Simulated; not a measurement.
# Zr2Ir3Co, PBE: a self-consistent calculation at fixed positions

Program: an electronic-structure code (development build), plane waves with its own PAW datasets. The cell is a crystal's, with a point defect. It was generated, and needn't be a real material.

## Input

Lengths are in Å, energies in eV and positions fractional. Keys for the starting density, mixing and convergence are left out.

```yaml
crystal:
  lattice:
    - [-0.027075, 3.618243, 3.620507]
    - [3.557726, 0.018082, 3.57535]
    - [3.594565, 3.609925, -0.018758]
  atoms:
    - { symbol: Zr, position: [0.98271, 0.916933, 0.048191] }
    - { symbol: Zr, position: [0.273865, 0.232359, 0.232098] }
    - { symbol: Ir, position: [0.668813, 0.576783, 0.609825] }
    - { symbol: Ir, position: [0.131513, 0.607446, 0.643504] }
    - { symbol: Co, position: [0.576192, 0.599133, 0.17153] }
    - { symbol: Ir, position: [0.609846, 0.120534, 0.628456] }
kpoints:
  mp_grid: { grid: [4, 5, 4], shift: [0.0, 0.0, 0.5] }
magnetization:
  spin_polarized: false
scf:
  occupations: { method: fermi_dirac }
  lower_state_search: "off"
hamiltonian:
  pseudopotentials: { kind: paw }
  xc: pbe
basis:
  ecutwfc: 420
```

## Result

- Free energy: -49302.5086 eV per cell, -8217.0848 eV per atom (its zero depends on the PAW datasets)
- Energy extrapolated to zero smearing: -49302.4138 eV per cell
- Valence electrons: 92
- k-points at the start of the run: 40
- Spin: not polarised

Electrons near each atom are the smooth valence density's integral over a sphere (radii in Å: Zr 1.40, Ir 1.40, Co 1.39). The spheres may overlap, only waves up to 11 Å⁻¹ are summed, and the values aren't ionic charges.

| Atom | Electrons |
|---|---|
| Zr 1 | 10.21 |
| Zr 2 | 10.17 |
| Ir 3 | 16.44 |
| Ir 4 | 16.41 |
| Co 5 | 17.25 |
| Ir 6 | 16.43 |

Long-wave Fourier components of the smooth valence density, as its integral over the cell times exp(-iG·r), in electrons:

| h k l | d, Å | Re | Im |
|---|---|---|---|
| 1 0 0 | 4.189 | -13.4 | 9.41 |
| 0 0 1 | 4.176 | -11.1 | 4.14 |
| 1 1 1 | 4.147 | -10.8 | -9.56 |
| 0 1 0 | 4.119 | -15.8 | 9.55 |
| 1 1 0 | 3.607 | 2.91 | 3.83 |
| 1 0 1 | 3.605 | 0.28 | 1.06 |
| 0 1 1 | 3.589 | 6.15 | 2.91 |
| 1 0 -1 | 2.567 | 7.18 | -8.56 |
| 2 1 1 | 2.559 | 10.9 | 10.7 |
| 1 1 2 | 2.547 | 6.28 | -0.20 |
| 0 1 -1 | 2.540 | 5.39 | 1.54 |
| 1 -1 0 | 2.540 | 10.7 | -5.31 |
| 1 2 1 | 2.522 | 10.9 | 4.26 |
| 2 1 0 | 2.188 | 10.3 | 19.1 |

This state isn't known to be the ground state.
